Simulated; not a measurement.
# Ni2Si2Tm, a composed functional: a self-consistent calculation at fixed positions

Program: an electronic-structure code (development build), plane waves with its own PAW datasets. The cell is a slab in vacuum. It was generated, and needn't be a real material.

## Input

Lengths are in Å, energies in eV and positions fractional. Keys for the starting density, mixing and convergence are left out.

```yaml
crystal:
  lattice:
    - [4.002573, 0.0, 0.0]
    - [1.967855, 5.120637, 0.0]
    - [0.0, 0.0, 19.73588674]
  atoms:
    - { symbol: Ni, position: [0.108299, 0.77586, 0.56931249] }
    - { symbol: Ni, position: [0.681487, 0.61346, 0.47863427] }
    - { symbol: Si, position: [0.291235, 0.401111, 0.5045253] }
    - { symbol: Si, position: [0.523089, 0.973711, 0.54737837] }
    - { symbol: Tm, position: [0.999088, 0.035291, 0.43068751] }
kpoints:
  mp_grid: { grid: [5, 4, 1], shift: [0.5, 0.0, 0.0] }
magnetization:
  spin_polarized: false
scf:
  occupations: { method: fermi_dirac }
  lower_state_search: "off"
hamiltonian:
  pseudopotentials: { kind: paw }
  xc: { exchange: { slater: 0.12, pbe: 0.88 }, correlation: lyp }
efield:
  axis: 3
  dipole_correction: true
basis:
  ecutwfc: 420
```

## Result

- Free energy: -25784.0886 eV per cell, -5156.8177 eV per atom (its zero depends on the PAW datasets)
- Energy extrapolated to zero smearing: -25783.8494 eV per cell
- Valence electrons: 67
- k-points at the start of the run: 11
- Spin: not polarised

Electrons near each atom are the smooth valence density's integral over a sphere (radii in Å: Ni 1.38, Si 1.40, Tm 1.40). The spheres may overlap, only waves up to 11 Å⁻¹ are summed, and the values aren't ionic charges.

| Atom | Electrons |
|---|---|
| Ni 1 | 17.63 |
| Ni 2 | 17.72 |
| Si 3 | 3.48 |
| Si 4 | 3.55 |
| Tm 5 | 20.83 |

Long-wave Fourier components of the smooth valence density, as the integral over the cell of the density times exp(-iG·r), in electrons:

| h k l | d, Å | Re | Im |
|---|---|---|---|
| 0 0 1 | 19.736 | -62.1 | -3.13 |
| 0 0 2 | 9.868 | 48.8 | 5.81 |
| 0 0 3 | 6.579 | -30.5 | -7.81 |
| 0 1 0 | 5.121 | 9.80 | 21.2 |
| 0 1 1 | 4.957 | -14.8 | -24.3 |
| 0 1 -1 | 4.957 | -0.65 | -15.4 |
| 0 0 4 | 4.934 | 11.4 | 9.09 |
| 0 1 2 | 4.545 | 14.5 | 23.9 |
| 0 1 -2 | 4.545 | -10.3 | 8.60 |
| 0 1 3 | 4.041 | -9.01 | -19.9 |
| 0 1 -3 | 4.041 | 20.2 | -2.46 |
| 0 0 5 | 3.947 | 4.84 | -9.74 |
| 1 0 0 | 3.736 | 20.7 | 2.94 |
| 1 1 0 | 3.720 | 21.7 | -6.66 |

This state isn't known to be the ground state. Spin polarisation was switched off, and a magnetic state may lie much lower.
